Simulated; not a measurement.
# CsCd4As3, r2SCAN with spin-orbit coupling: a self-consistent calculation at fixed positions

Program: an electronic-structure code (development build), plane waves with its own PAW datasets. The cell is strained, with displaced atoms. It was generated, and needn't be a real material.

## Input

Lengths are in Å, energies in eV and positions fractional. Keys for the starting density, mixing and convergence are left out.

```yaml
crystal:
  lattice:
    - [4.45746, -0.067415, 0.06316]
    - [-0.067415, 4.530601, -0.02278]
    - [0.151436, -0.054619, 10.621402]
  atoms:
    - { symbol: Cs, position: [0.064385, 0.001045, 0.512808] }
    - { symbol: Cd, position: [0.105621, 0.458208, 0.151926] }
    - { symbol: Cd, position: [0.50048, 0.989959, 0.189436] }
    - { symbol: Cd, position: [0.946003, 0.548823, 0.823741] }
    - { symbol: Cd, position: [0.559919, 0.934389, 0.831877] }
    - { symbol: As, position: [0.463695, 0.488228, 0.296137] }
    - { symbol: As, position: [0.467086, 0.584758, 0.693792] }
    - { symbol: As, position: [0.090066, 0.022052, 0.965773] }
kpoints:
  mp_grid: { grid: [4, 4, 2], shift: [0.0, 0.0, 0.5] }
magnetization:
  noncollinear: true
  spin_orbit: true
scf:
  occupations: { method: methfessel_paxton, width: 0.0175 }
hamiltonian:
  pseudopotentials: { kind: paw_fr }
  xc: r2scan
basis:
  ecutwfc: 500
```

## Result

- Free energy: -53297.5478 eV per cell, -6662.1935 eV per atom (its zero depends on the PAW datasets)
- Energy extrapolated to zero smearing: -53297.5478 eV per cell
- Valence electrons: 134
- k-points at the start of the run: 16
- Spin: spinor wavefunctions, with every site's spin moment under 0.01 μB

Electrons near each atom are the smooth valence density's integral over a sphere (radii in Å: Cs 1.40, Cd 1.40, As 1.40). The spheres may overlap, only waves up to 11 Å⁻¹ are summed, and the values aren't ionic charges.

| Atom | Electrons |
|---|---|
| Cs 1 | 6.71 |
| Cd 2 | 18.91 |
| Cd 3 | 18.79 |
| Cd 4 | 18.91 |
| Cd 5 | 19.16 |
| As 6 | 14.37 |
| As 7 | 14.43 |
| As 8 | 14.15 |

Long-wave Fourier components of the smooth valence density, as its integral over the cell times exp(-iG·r), in electrons:

| h k l | d, Å | Re | Im |
|---|---|---|---|
| 0 0 1 | 10.618 | 33.2 | 3.91 |
| 0 0 2 | 5.309 | -40.6 | 3.52 |
| 0 1 0 | 4.529 | -5.75 | 12.0 |
| 1 0 0 | 4.455 | -12.3 | -12.6 |
| 0 1 -1 | 4.180 | 29.9 | -1.84 |
| 0 1 1 | 4.152 | -7.29 | 1.43 |
| 1 0 1 | 4.150 | -2.85 | 4.56 |
| 1 0 -1 | 4.067 | 30.1 | -10.8 |
| 0 0 3 | 3.539 | -33.7 | 8.43 |
| 0 1 -2 | 3.462 | 32.6 | -17.7 |
| 1 0 2 | 3.461 | 19.8 | -2.68 |
| 0 1 2 | 3.429 | 18.8 | -2.45 |
| 1 0 -2 | 3.366 | 48.6 | -8.70 |
| 1 -1 0 | 3.224 | -12.5 | 16.8 |

This state isn't known to be the ground state.
